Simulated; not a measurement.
# Ag4Sn4Lu4, PBE: a self-consistent calculation at fixed positions

Program: an electronic-structure code (development build), plane waves with its own PAW datasets. The cell is a known structure type with other elements put in, then strained and with its atoms displaced. It was generated, and needn't be a real material.

## Input

Lengths are in Å, energies in eV and positions fractional. Keys for the starting density, mixing and convergence are left out.

```yaml
crystal:
  lattice:
    - [7.304828, 0.019775, 0.052778]
    - [0.012764, 4.684973, 0.027478]
    - [0.058576, 0.047245, 8.069095]
  atoms:
    - { symbol: Ag, position: [0.291126, 0.239029, 0.431447] }
    - { symbol: Ag, position: [0.202955, 0.759823, 0.919176] }
    - { symbol: Ag, position: [0.792859, 0.247839, 0.077165] }
    - { symbol: Ag, position: [0.699584, 0.768927, 0.571897] }
    - { symbol: Sn, position: [0.707542, 0.240327, 0.44084] }
    - { symbol: Sn, position: [0.782883, 0.744004, 0.931542] }
    - { symbol: Sn, position: [0.215705, 0.2471, 0.060577] }
    - { symbol: Sn, position: [0.28239, 0.758469, 0.566316] }
    - { symbol: Lu, position: [0.985079, 0.25068, 0.695888] }
    - { symbol: Lu, position: [0.516104, 0.747987, 0.198158] }
    - { symbol: Lu, position: [0.494764, 0.243558, 0.809031] }
    - { symbol: Lu, position: [0.007978, 0.748933, 0.301194] }
kpoints:
  mp_grid: { grid: [3, 4, 3], shift: [0.5, 0.5, 0.0] }
magnetization:
  spin_polarized: false
scf:
  occupations: { method: gaussian, width: 0.0835 }
  lower_state_search: "off"
hamiltonian:
  pseudopotentials: { kind: paw }
  xc: pbe
basis:
  ecutwfc: 420
```

## Result

- Free energy: -113392.4639 eV per cell, -9449.3720 eV per atom (its zero depends on the PAW datasets)
- Energy extrapolated to zero smearing: -113392.4543 eV per cell
- Valence electrons: 232
- k-points at the start of the run: 18
- Spin: not polarised

Electrons near each atom are the smooth valence density's integral over a sphere (radii in Å: Ag 1.40, Sn 1.40, Lu 1.40). The spheres may overlap, only waves up to 11 Å⁻¹ are summed, and the values aren't ionic charges.

| Atom | Electrons |
|---|---|
| Ag 1 | 18.23 |
| Ag 2 | 18.22 |
| Ag 3 | 18.22 |
| Ag 4 | 18.27 |
| Sn 5 | 12.48 |
| Sn 6 | 12.45 |
| Sn 7 | 12.44 |
| Sn 8 | 12.46 |
| Lu 9 | 22.77 |
| Lu 10 | 22.76 |
| Lu 11 | 22.79 |
| Lu 12 | 22.75 |

Long-wave Fourier components of the smooth valence density, as the integral over the cell of the density times exp(-iG·r), in electrons:

| h k l | d, Å | Re | Im |
|---|---|---|---|
| 0 0 1 | 8.068 | -0.23 | 1.32 |
| 1 0 0 | 7.304 | -0.76 | 2.24 |
| 1 0 1 | 5.454 | -1.81 | 0.63 |
| 1 0 -1 | 5.376 | -4.03 | 0.45 |
| 0 1 0 | 4.685 | 5.57 | -0.11 |
| 0 1 1 | 4.072 | 29.3 | 1.00 |
| 0 0 2 | 4.034 | 2.22 | 0.83 |
| 0 1 -1 | 4.031 | -34.2 | -2.01 |
| 1 1 0 | 3.953 | -1.35 | -0.31 |
| 1 -1 0 | 3.934 | -1.76 | -0.75 |
| 2 0 0 | 3.652 | -7.39 | -4.20 |
| 1 1 1 | 3.575 | 13.7 | 0.82 |
| 1 0 2 | 3.553 | 18.6 | -2.79 |
| 1 -1 -1 | 3.539 | -11.6 | -0.03 |

This state isn't known to be the ground state.
